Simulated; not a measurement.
# K2Bi2Au2, r2SCAN: a self-consistent calculation at fixed positions

Program: an electronic-structure code (development build), plane waves with its own PAW datasets. The cell is a known structure type with other elements put in, at an estimated volume. It was generated, and needn't be a real material.

## Input

Lengths are in Å, energies in eV and positions fractional. Keys for the starting density, mixing and convergence are left out.

```yaml
crystal:
  lattice:
    - [3.353879, 4.186771, 0.0]
    - [3.353879, -4.186771, 0.0]
    - [0.0, 0.0, -6.891363]
  atoms:
    - { symbol: K, position: [0.3655, 0.6345, 0.75] }
    - { symbol: K, position: [0.6345, 0.3655, 0.25] }
    - { symbol: Bi, position: [0.7847, 0.2153, 0.75] }
    - { symbol: Bi, position: [0.2153, 0.7847, 0.25] }
    - { symbol: Au, position: [0.0, 0.0, 0.0] }
    - { symbol: Au, position: [0.0, 0.0, 0.5] }
kpoints:
  mp_grid: { grid: [4, 4, 3], shift: [0.5, 0.5, 0.0] }
magnetization:
  spin_polarized: false
scf:
  occupations: { method: fermi_dirac }
  lower_state_search: "off"
hamiltonian:
  pseudopotentials: { kind: paw }
  xc: r2scan
basis:
  ecutwfc: 500
```

## Result

- Free energy: -54234.2600 eV per cell, -9039.0433 eV per atom (its zero depends on the PAW datasets)
- Energy extrapolated to zero smearing: -54234.2134 eV per cell
- Valence electrons: 86
- k-points at the start of the run: 12
- Spin: not polarised

Electrons near each atom are the smooth valence density's integral over a sphere (radii in Å: K 1.40, Bi 1.40, Au 1.40). The spheres may overlap, only waves up to 11 Å⁻¹ are summed, and the values aren't ionic charges.

| Atom | Electrons |
|---|---|
| K 1 | 7.84 |
| K 2 | 7.84 |
| Bi 3 | 13.12 |
| Bi 4 | 13.12 |
| Au 5 | 18.04 |
| Au 6 | 18.04 |

Long-wave Fourier components of the smooth valence density, as its integral over the cell times exp(-iG·r), in electrons:

| h k l | d, Å | Re | Im |
|---|---|---|---|
| 0 1 0 | 5.235 | 28.0 | 0.00 |
| 1 0 0 | 5.235 | 28.0 | 0.00 |
| 1 -1 0 | 4.187 | 8.78 | 0.00 |
| 0 1 1 | 4.169 | 11.0 | 0.00 |
| 0 1 -1 | 4.169 | -11.0 | 0.00 |
| 1 0 1 | 4.169 | -11.0 | 0.00 |
| 1 0 -1 | 4.169 | 11.0 | 0.00 |
| 1 -1 1 | 3.578 | -19.2 | 0.00 |
| 1 -1 -1 | 3.578 | 19.2 | 0.00 |
| 0 0 2 | 3.446 | -3.09 | 0.00 |
| 1 1 0 | 3.354 | 54.4 | 0.00 |
| 0 1 2 | 2.878 | 25.9 | 0.00 |
| 0 1 -2 | 2.878 | 25.9 | 0.00 |
| 1 0 2 | 2.878 | 25.9 | 0.00 |

This state isn't known to be the ground state.
